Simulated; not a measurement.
# Li4Ca2F16Hf2, PBE: a self-consistent calculation at fixed positions

Program: an electronic-structure code (development build), plane waves with its own PAW datasets. The cell is strained, with displaced atoms. It was generated, and needn't be a real material.

## Input

Lengths are in Å, energies in eV and positions fractional. Keys for the starting density, mixing and convergence are left out.

```yaml
crystal:
  lattice:
    - [-2.51856, 2.617153, 5.262642]
    - [5.039122, -0.05681, 0.028534]
    - [2.40494, 7.595657, -5.19366]
  atoms:
    - { symbol: Li, position: [0.242269, 0.498584, 0.253521] }
    - { symbol: Li, position: [0.752403, 0.533173, 0.744155] }
    - { symbol: Ca, position: [0.001653, 0.987555, 0.010905] }
    - { symbol: Ca, position: [0.513077, 0.997893, 0.50811] }
    - { symbol: F, position: [0.185245, 0.684143, 0.371645] }
    - { symbol: F, position: [0.690594, 0.707349, 0.877049] }
    - { symbol: F, position: [0.246023, 0.737755, 0.060471] }
    - { symbol: F, position: [0.725322, 0.726856, 0.561479] }
    - { symbol: F, position: [0.024069, 0.110608, 0.219286] }
    - { symbol: F, position: [0.535872, 0.101353, 0.734937] }
    - { symbol: F, position: [0.032829, 0.438821, 0.854848] }
    - { symbol: F, position: [0.526034, 0.448101, 0.353945] }
    - { symbol: F, position: [0.338093, 0.627497, 0.696378] }
    - { symbol: F, position: [0.813267, 0.597532, 0.191921] }
    - { symbol: F, position: [0.37524, 0.36385, 0.006658] }
    - { symbol: F, position: [0.871963, 0.352798, 0.524433] }
    - { symbol: F, position: [0.122155, 0.025003, 0.503931] }
    - { symbol: F, position: [0.633253, 0.033084, 0.99433] }
    - { symbol: F, position: [0.154888, 0.970689, 0.801124] }
    - { symbol: F, position: [0.682191, 0.995353, 0.303656] }
    - { symbol: Hf, position: [0.359034, 0.73198, 0.874316] }
    - { symbol: Hf, position: [0.88358, 0.764893, 0.379561] }
    - { symbol: Li, position: [0.127343, 0.240991, 0.630938] }
    - { symbol: Li, position: [0.616342, 0.257366, 0.125045] }
kpoints:
  mp_grid: { grid: [3, 4, 2], shift: [0.5, 0.0, 0.5] }
magnetization:
  spin_polarized: false
scf:
  occupations: { method: cold, width: 0.041 }
  lower_state_search: "off"
hamiltonian:
  pseudopotentials: { kind: paw }
  xc: pbe
basis:
  ecutwfc: 420
```

## Result

- Free energy: -48868.3427 eV per cell, -2036.1809 eV per atom (its zero depends on the PAW datasets)
- Energy extrapolated to zero smearing: -48868.3427 eV per cell
- Valence electrons: 196
- k-points at the start of the run: 12
- Spin: not polarised

Electrons near each atom are the smooth valence density's integral over a sphere (radii in Å: Li 1.40, Ca 1.40, F 0.96, Hf 1.40). The spheres may overlap, only waves up to 11 Å⁻¹ are summed, and the values aren't ionic charges.

| Atom | Electrons |
|---|---|
| Li 1 | 3.77 |
| Li 2 | 3.65 |
| Ca 3 | 8.59 |
| Ca 4 | 8.56 |
| F 5 | 6.76 |
| F 6 | 6.77 |
| F 7 | 6.79 |
| F 8 | 6.79 |
| F 9 | 6.79 |
| F 10 | 6.78 |
| F 11 | 6.79 |
| F 12 | 6.75 |
| F 13 | 6.86 |
| F 14 | 6.78 |
| F 15 | 6.80 |
| F 16 | 6.75 |
| F 17 | 6.81 |
| F 18 | 6.76 |
| F 19 | 6.79 |
| F 20 | 6.79 |
| Hf 21 | 24.83 |
| Hf 22 | 24.47 |
| Li 23 | 3.78 |
| Li 24 | 3.76 |

Long-wave Fourier components of the smooth valence density, as its integral over the cell times exp(-iG·r), in electrons:

| h k l | d, Å | Re | Im |
|---|---|---|---|
| 0 0 1 | 9.136 | 0.48 | 1.74 |
| 1 0 0 | 5.817 | 2.19 | -0.17 |
| 1 0 -1 | 5.259 | -41.8 | -1.18 |
| 1 0 1 | 4.618 | 10.4 | -49.1 |
| 0 0 2 | 4.568 | 9.97 | 45.8 |
| 0 1 0 | 4.564 | 9.74 | 48.3 |
| 1 -1 -1 | 4.523 | 6.64 | 45.6 |
| 1 -1 0 | 4.451 | 1.22 | 3.43 |
| 0 1 1 | 4.394 | -4.61 | -1.61 |
| 1 0 -2 | 3.871 | -2.63 | 0.04 |
| 0 1 -1 | 3.829 | -0.46 | 0.96 |
| 1 -1 -2 | 3.747 | 3.95 | -1.28 |
| 1 -1 1 | 3.627 | -28.9 | -3.02 |
| 0 1 2 | 3.546 | -28.6 | -4.12 |

This state isn't known to be the ground state.
